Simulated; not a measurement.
# Ba3V2O8, a composed functional: a self-consistent calculation at fixed positions

Program: an electronic-structure code (development build), plane waves with its own PAW datasets. The cell is strained, with displaced atoms. It was generated, and needn't be a real material.

## Input

Lengths are in Å, energies in eV and positions fractional. Keys for the starting density, mixing and convergence are left out.

```yaml
crystal:
  lattice:
    - [2.88181497, 1.68802481, 7.09963752]
    - [-2.92191391, 1.71761012, 7.10901356]
    - [0.00557216, -3.35085731, 7.09144312]
  atoms:
    - { symbol: Ba, position: [0.00581366, 0.99504404, 0.99800364] }
    - { symbol: Ba, position: [0.7951581, 0.79640687, 0.79534821] }
    - { symbol: Ba, position: [0.20623817, 0.20899642, 0.2049012] }
    - { symbol: V, position: [0.58502657, 0.59586103, 0.60044452] }
    - { symbol: V, position: [0.40033004, 0.41072877, 0.41237374] }
    - { symbol: O, position: [0.67525936, 0.66899784, 0.6576296] }
    - { symbol: O, position: [0.33904251, 0.32794355, 0.32755124] }
    - { symbol: O, position: [0.72440817, 0.24914766, 0.73014806] }
    - { symbol: O, position: [0.72660257, 0.72494838, 0.247542] }
    - { symbol: O, position: [0.25006831, 0.72771149, 0.72220063] }
    - { symbol: O, position: [0.27472245, 0.74071792, 0.28014802] }
    - { symbol: O, position: [0.74154936, 0.27207985, 0.28649644] }
    - { symbol: O, position: [0.27618067, 0.27833047, 0.74749323] }
kpoints:
  mp_grid: { grid: [4, 4, 4], shift: [0.0, 0.5, 0.0] }
magnetization:
  spin_polarized: false
scf:
  occupations: { method: fermi_dirac }
  lower_state_search: "off"
hamiltonian:
  pseudopotentials: { kind: paw }
  xc: { exchange: rpbe, correlation: pbe }
basis:
  ecutwfc: 420
```

## Result

- Free energy: -28281.3234 eV per cell, -2175.4864 eV per atom (its zero depends on the PAW datasets)
- Energy extrapolated to zero smearing: -28281.3234 eV per cell
- Valence electrons: 104
- k-points at the start of the run: 32
- Spin: not polarised

Electrons near each atom are the smooth valence density's integral over a sphere (radii in Å: Ba 1.40, V 1.40, O 0.95). The spheres may overlap, only waves up to 11 Å⁻¹ are summed, and the values aren't ionic charges.

| Atom | Electrons |
|---|---|
| Ba 1 | 7.36 |
| Ba 2 | 7.36 |
| Ba 3 | 7.36 |
| V 4 | 15.66 |
| V 5 | 15.93 |
| O 6 | 5.85 |
| O 7 | 5.79 |
| O 8 | 5.73 |
| O 9 | 5.71 |
| O 10 | 5.80 |
| O 11 | 5.81 |
| O 12 | 5.76 |
| O 13 | 5.79 |

Long-wave Fourier components of the smooth valence density, as its integral over the cell times exp(-iG·r), in electrons:

| h k l | d, Å | Re | Im |
|---|---|---|---|
| 1 1 1 | 7.100 | 1.37 | 0.41 |
| 0 1 0 | 4.924 | -16.8 | 0.40 |
| 0 0 1 | 4.911 | -17.1 | 0.57 |
| 1 0 0 | 4.877 | -16.9 | -0.78 |
| 1 1 0 | 4.575 | 9.55 | 1.48 |
| 1 0 1 | 4.557 | 9.64 | 0.33 |
| 0 1 1 | 4.535 | 9.58 | 0.01 |
| 1 2 1 | 3.676 | -16.8 | 0.82 |
| 1 1 2 | 3.656 | -17.4 | 1.05 |
| 2 1 1 | 3.649 | -17.1 | -0.21 |
| 2 2 2 | 3.550 | -26.0 | 0.78 |
| 2 2 1 | 3.265 | 21.3 | -0.41 |
| 2 1 2 | 3.249 | 20.2 | -0.65 |
| 1 2 2 | 3.246 | 20.9 | -1.85 |

This state isn't known to be the ground state.
